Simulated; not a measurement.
# SiH2, a composed functional: a self-consistent calculation at fixed positions

Program: an electronic-structure code (development build), plane waves with its own PAW datasets. The system is an isolated atom, molecule or cluster in a periodic box.

## Input

Lengths are in Å, energies in eV and positions fractional. Keys for the starting density, mixing and convergence are left out.

```yaml
crystal:
  lattice:
    - [11.361976, 0.0, 0.0]
    - [0.0, 10.357765, 0.0]
    - [0.0, 0.0, 9.036005]
  atoms:
    - { symbol: Si, position: [0.471419206, 0.560400847, 0.500589142], spin: 2.0 }
    - { symbol: H, position: [0.592877328, 0.534549103, 0.519617939], spin: 0.0 }
    - { symbol: H, position: [0.407122672, 0.439599153, 0.480382061], spin: 0.0 }
kpoints:
  mp_grid: { grid: [1, 1, 1], shift: [0, 0, 0] }
magnetization:
  spin_polarized: true
scf:
  occupations: { method: fermi_dirac }
hamiltonian:
  pseudopotentials: { kind: paw }
  xc:
    exchange: hjs_pbesol
    correlation: pbesol
    exx: { coeff: 0.341, omega: 0.243 }
basis:
  ecutwfc: 420
```

## Result

- Free energy: -656.3415 eV per cell, -218.7805 eV per atom (its zero depends on the PAW datasets)
- Valence electrons: 6
- k-points at the start of the run: 1
- Spin: collinear, with every site's spin moment under 0.01 μB

Electrons near each atom are the smooth valence density's integral over a sphere (radii in Å: Si 1.40, H 0.66). The spheres may overlap, only waves up to 11 Å⁻¹ are summed, and the values aren't ionic charges.

| Atom | Electrons |
|---|---|
| Si 1 | 3.38 |
| H 2 | 0.76 |
| H 3 | 0.74 |

Long-wave Fourier components of the smooth valence density, as its integral over the cell times exp(-iG·r), in electrons:

| h k l | d, Å | Re | Im |
|---|---|---|---|
| 1 0 0 | 11.362 | -5.18 | -0.69 |
| 0 1 0 | 10.358 | -5.07 | 1.21 |
| 0 0 1 | 9.036 | -5.43 | 0.01 |
| 1 1 0 | 7.654 | 4.34 | -0.59 |
| 1 -1 0 | 7.654 | 4.40 | 1.59 |
| 1 0 1 | 7.072 | 4.54 | 0.58 |
| 1 0 -1 | 7.072 | 4.83 | 0.61 |
| 0 1 1 | 6.809 | 4.53 | -1.06 |
| 0 1 -1 | 6.809 | 4.69 | -1.03 |
| 1 1 1 | 5.841 | -3.72 | 0.53 |
| 1 1 -1 | 5.841 | -4.12 | 0.48 |
| 1 -1 1 | 5.841 | -3.96 | -1.38 |
| 1 -1 -1 | 5.841 | -4.09 | -1.38 |
| 2 0 0 | 5.681 | 3.20 | 1.02 |

This state isn't known to be the ground state.
